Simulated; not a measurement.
# Ga2Gd, PBE: a self-consistent calculation at fixed positions

Program: an electronic-structure code (development build), plane waves with its own PAW datasets. The cell is a known structure type with other elements put in, at an estimated volume. It was generated, and needn't be a real material.

## Input

Lengths are in Å, energies in eV and positions fractional. Keys for the starting density, mixing and convergence are left out.

```yaml
crystal:
  lattice:
    - [4.250498, 0.0, 0.0]
    - [-2.125249, 3.681043, 0.0]
    - [0.0, 0.0, 4.083732]
  atoms:
    - { symbol: Ga, position: [0.3333, 0.6667, 0.5] }
    - { symbol: Ga, position: [0.6666, 0.3333, 0.5] }
    - { symbol: Gd, position: [0.0, 0.0, 0.0] }
kpoints:
  mp_grid: { grid: [5, 5, 5], shift: [0.0, 0.0, 0.0] }
magnetization:
  spin_polarized: false
scf:
  occupations: { method: fermi_dirac }
  lower_state_search: "off"
hamiltonian:
  pseudopotentials: { kind: paw }
  xc: pbe
basis:
  ecutwfc: 420
```

## Result

- Free energy: -16893.0716 eV per cell, -5631.0239 eV per atom (its zero depends on the PAW datasets)
- Energy extrapolated to zero smearing: -16892.6329 eV per cell
- Valence electrons: 44
- k-points at the start of the run: 27
- Spin: not polarised

Electrons near each atom are the smooth valence density's integral over a sphere (radii in Å: Ga 1.40, Gd 1.40). The spheres may overlap, only waves up to 11 Å⁻¹ are summed, and the values aren't ionic charges.

| Atom | Electrons |
|---|---|
| Ga 1 | 12.30 |
| Ga 2 | 12.30 |
| Gd 3 | 15.84 |

Long-wave Fourier components of the smooth valence density, as its integral over the cell times exp(-iG·r), in electrons:

| h k l | d, Å | Re | Im |
|---|---|---|---|
| 0 0 1 | 4.084 | -7.91 | 0.00 |
| 0 1 0 | 3.681 | 2.14 | 0.00 |
| 1 0 0 | 3.681 | 2.13 | 0.00 |
| 1 -1 0 | 3.681 | 2.13 | 0.00 |
| 0 1 1 | 2.734 | 18.3 | 0.00 |
| 0 1 -1 | 2.734 | 18.3 | 0.00 |
| 1 0 1 | 2.734 | 18.3 | 0.00 |
| 1 0 -1 | 2.734 | 18.3 | 0.00 |
| 1 -1 1 | 2.734 | 18.3 | 0.00 |
| 1 -1 -1 | 2.734 | 18.3 | 0.00 |
| 1 1 0 | 2.125 | 21.7 | 0.00 |
| 1 -2 0 | 2.125 | 21.7 | 0.00 |
| 2 -1 0 | 2.125 | 21.7 | 0.01 |
| 0 0 2 | 2.042 | 20.9 | 0.00 |

This state isn't known to be the ground state.
